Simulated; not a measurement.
# Y2CaWO6, r2SCAN: a self-consistent calculation at fixed positions

Program: an electronic-structure code (development build), plane waves with its own PAW datasets. The cell is a known structure type with other elements put in, at an estimated volume. It was generated, and needn't be a real material.

## Input

Lengths are in Å, energies in eV and positions fractional. Keys for the starting density, mixing and convergence are left out.

```yaml
crystal:
  lattice:
    - [0.0, 4.041189, 4.041189]
    - [4.041189, 0.0, 4.041189]
    - [4.041189, 4.041189, 0.0]
  atoms:
    - { symbol: "Y", position: [0.25, 0.25, 0.25] }
    - { symbol: "Y", position: [0.75, 0.75, 0.75] }
    - { symbol: Ca, position: [0.0, 0.0, 0.0] }
    - { symbol: W, position: [0.5, 0.5, 0.5] }
    - { symbol: O, position: [0.72814, 0.27186, 0.27186] }
    - { symbol: O, position: [0.27186, 0.72814, 0.27186] }
    - { symbol: O, position: [0.27186, 0.72814, 0.72814] }
    - { symbol: O, position: [0.72814, 0.27186, 0.72814] }
    - { symbol: O, position: [0.27186, 0.27186, 0.72814] }
    - { symbol: O, position: [0.72814, 0.72814, 0.27186] }
kpoints:
  mp_grid: { grid: [4, 4, 4], shift: [0.0, 0.0, 0.0] }
magnetization:
  spin_polarized: false
scf:
  occupations: { method: fermi_dirac }
  lower_state_search: "off"
hamiltonian:
  pseudopotentials: { kind: paw }
  xc: r2scan
basis:
  ecutwfc: 500
```

## Result

- Free energy: -23359.3064 eV per cell, -2335.9306 eV per atom (its zero depends on the PAW datasets)
- Energy extrapolated to zero smearing: -23359.2269 eV per cell
- Valence electrons: 82
- k-points at the start of the run: 8
- Spin: not polarised

Electrons near each atom are the smooth valence density's integral over a sphere (radii in Å: Y 1.40, Ca 1.40, W 1.40, O 0.95). The spheres may overlap, only waves up to 11 Å⁻¹ are summed, and the values aren't ionic charges.

| Atom | Electrons |
|---|---|
| Y 1 | 8.61 |
| Y 2 | 8.61 |
| Ca 3 | 9.07 |
| W 4 | 14.60 |
| O 5 | 5.83 |
| O 6 | 5.83 |
| O 7 | 5.83 |
| O 8 | 5.83 |
| O 9 | 5.83 |
| O 10 | 5.83 |

Long-wave Fourier components of the smooth valence density, as its integral over the cell times exp(-iG·r), in electrons:

| h k l | d, Å | Re | Im |
|---|---|---|---|
| 0 0 1 | 4.666 | -7.06 | 0.00 |
| 0 1 0 | 4.666 | -7.06 | 0.00 |
| 1 0 0 | 4.666 | -7.06 | 0.00 |
| 1 1 1 | 4.666 | -7.06 | 0.00 |
| 0 1 1 | 4.041 | 13.6 | 0.00 |
| 1 0 1 | 4.041 | 13.6 | 0.00 |
| 1 1 0 | 4.041 | 13.6 | 0.00 |
| 0 1 -1 | 2.858 | 14.0 | 0.00 |
| 1 0 -1 | 2.858 | 14.0 | 0.00 |
| 1 1 2 | 2.858 | 14.0 | 0.00 |
| 1 2 1 | 2.858 | 14.0 | 0.00 |
| 1 -1 0 | 2.858 | 14.0 | 0.00 |
| 2 1 1 | 2.858 | 14.0 | 0.00 |
| 0 1 2 | 2.437 | 0.09 | 0.00 |

This state isn't known to be the ground state.
